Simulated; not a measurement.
# InH2, a composed functional: a self-consistent calculation at fixed positions

Program: an electronic-structure code (development build), plane waves with its own PAW datasets. The system is an isolated atom, molecule or cluster in a periodic box.

## Input

Lengths are in Å, energies in eV and positions fractional. Keys for the starting density, mixing and convergence are left out.

```yaml
crystal:
  lattice:
    - [10.084779, 0.0, 0.0]
    - [0.0, 8.04717, 0.0]
    - [0.0, 0.0, 8.561387]
  atoms:
    - { symbol: In, position: [0.501321798, 0.522009241, 0.436857778] }
    - { symbol: H, position: [0.629133335, 0.464773149, 0.542843412] }
    - { symbol: H, position: [0.370866665, 0.535226851, 0.563142222] }
kpoints:
  mp_grid: { grid: [1, 1, 1], shift: [0.0, 0.0, 0.0] }
magnetization:
  spin_polarized: false
scf:
  occupations: { method: fermi_dirac }
  lower_state_search: "off"
hamiltonian:
  pseudopotentials: { kind: paw }
  xc: { exchange: r2scan, correlation: pbesol }
total_charge: 1
basis:
  ecutwfc: 500
```

## Result

- Free energy: -5644.7729 eV per cell, -1881.5910 eV per atom (its zero depends on the PAW datasets)
- Energy extrapolated to zero smearing: -5644.7729 eV per cell
- Valence electrons: 14
- k-points at the start of the run: 1
- Spin: not polarised

Electrons near each atom are the smooth valence density's integral over a sphere (radii in Å: In 1.40, H 0.66). The spheres may overlap, only waves up to 11 Å⁻¹ are summed, and the values aren't ionic charges.

| Atom | Electrons |
|---|---|
| In 1 | 11.36 |
| H 2 | 0.65 |
| H 3 | 0.62 |

Long-wave Fourier components of the smooth valence density, as its integral over the cell times exp(-iG·r), in electrons:

| h k l | d, Å | Re | Im |
|---|---|---|---|
| 1 0 0 | 10.085 | -12.7 | 0.09 |
| 0 0 1 | 8.561 | -12.3 | -3.55 |
| 0 1 0 | 8.047 | -13.0 | 1.51 |
| 1 0 1 | 6.527 | 11.3 | 3.45 |
| 1 0 -1 | 6.527 | 11.1 | -3.66 |
| 1 1 0 | 6.290 | 12.1 | -1.53 |
| 1 -1 0 | 6.290 | 11.5 | 1.34 |
| 0 1 1 | 5.864 | 11.9 | 2.02 |
| 0 1 -1 | 5.864 | 10.9 | -4.65 |
| 1 1 1 | 5.069 | -11.3 | -1.91 |
| 1 1 -1 | 5.069 | -10.1 | 4.63 |
| 1 -1 1 | 5.069 | -9.72 | -4.56 |
| 1 -1 -1 | 5.069 | -10.5 | 2.26 |
| 2 0 0 | 5.042 | 9.73 | -0.17 |

This state isn't known to be the ground state.
